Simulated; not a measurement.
# Sr2CuO3, a composed functional: a self-consistent calculation at fixed positions

Program: an electronic-structure code (development build), plane waves with its own PAW datasets. The cell matches entry 2002247 of the Crystallography Open Database, at 1.015 times its volume per atom.

## Input

Lengths are in Å, energies in eV and positions fractional. Keys for the starting density, mixing and convergence are left out.

```yaml
crystal:
  lattice:
    - [-6.37489563, 1.96552583, 1.75098607]
    - [6.37489563, -1.96552583, 1.75098607]
    - [6.37489563, 1.96552583, -1.75098607]
  atoms:
    - { symbol: Sr, position: [0.5, 0.3524, 0.8524] }
    - { symbol: Sr, position: [0.5, 0.6476, 0.1476] }
    - { symbol: Cu, position: [0.5, 0.0, 0.5] }
    - { symbol: O, position: [0.5, 0.154, 0.654] }
    - { symbol: O, position: [0.5, 0.846, 0.346] }
    - { symbol: O, position: [0.0, 0.0, 0.0] }
kpoints:
  mp_grid: { grid: [7, 5, 5], shift: [0.0, 0.0, 0.5] }
magnetization:
  spin_polarized: false
scf:
  occupations: { method: gaussian, width: 0.1163 }
  lower_state_search: "off"
hamiltonian:
  pseudopotentials: { kind: paw }
  xc: { exchange: pbe, correlation: lda }
basis:
  ecutwfc: 420
```

## Result

- Free energy: -15562.8886 eV per cell, -2593.8148 eV per atom (its zero depends on the PAW datasets)
- Energy extrapolated to zero smearing: -15562.8867 eV per cell
- Valence electrons: 57
- k-points at the start of the run: 88
- Spin: not polarised

Electrons near each atom are the smooth valence density's integral over a sphere (radii in Å: Sr 1.40, Cu 1.40, O 0.95). The spheres may overlap, only waves up to 11 Å⁻¹ are summed, and the values aren't ionic charges.

| Atom | Electrons |
|---|---|
| Sr 1 | 8.15 |
| Sr 2 | 8.15 |
| Cu 3 | 19.06 |
| O 4 | 5.67 |
| O 5 | 5.67 |
| O 6 | 5.71 |

Long-wave Fourier components of the smooth valence density, as its integral over the cell times exp(-iG·r), in electrons:

| h k l | d, Å | Re | Im |
|---|---|---|---|
| 1 -1 -1 | 6.375 | 14.8 | 0.00 |
| 0 0 1 | 3.757 | -9.38 | 0.00 |
| 1 -1 0 | 3.757 | -9.38 | 0.00 |
| 0 1 0 | 3.377 | 19.3 | 0.00 |
| 1 0 -1 | 3.377 | 19.3 | 0.00 |
| 2 -2 -2 | 3.187 | 3.90 | 0.00 |
| 1 -1 -2 | 2.886 | -9.42 | 0.00 |
| 2 -2 -1 | 2.886 | -9.42 | 0.00 |
| 1 -2 -1 | 2.703 | 17.4 | 0.00 |
| 2 -1 -2 | 2.703 | 17.4 | 0.00 |
| 0 1 -1 | 2.615 | -25.5 | 0.00 |
| 1 0 0 | 2.615 | -25.5 | 0.00 |
| 0 1 1 | 2.419 | -4.40 | 0.00 |
| 1 0 -2 | 2.419 | -4.40 | 0.00 |

This state isn't known to be the ground state.
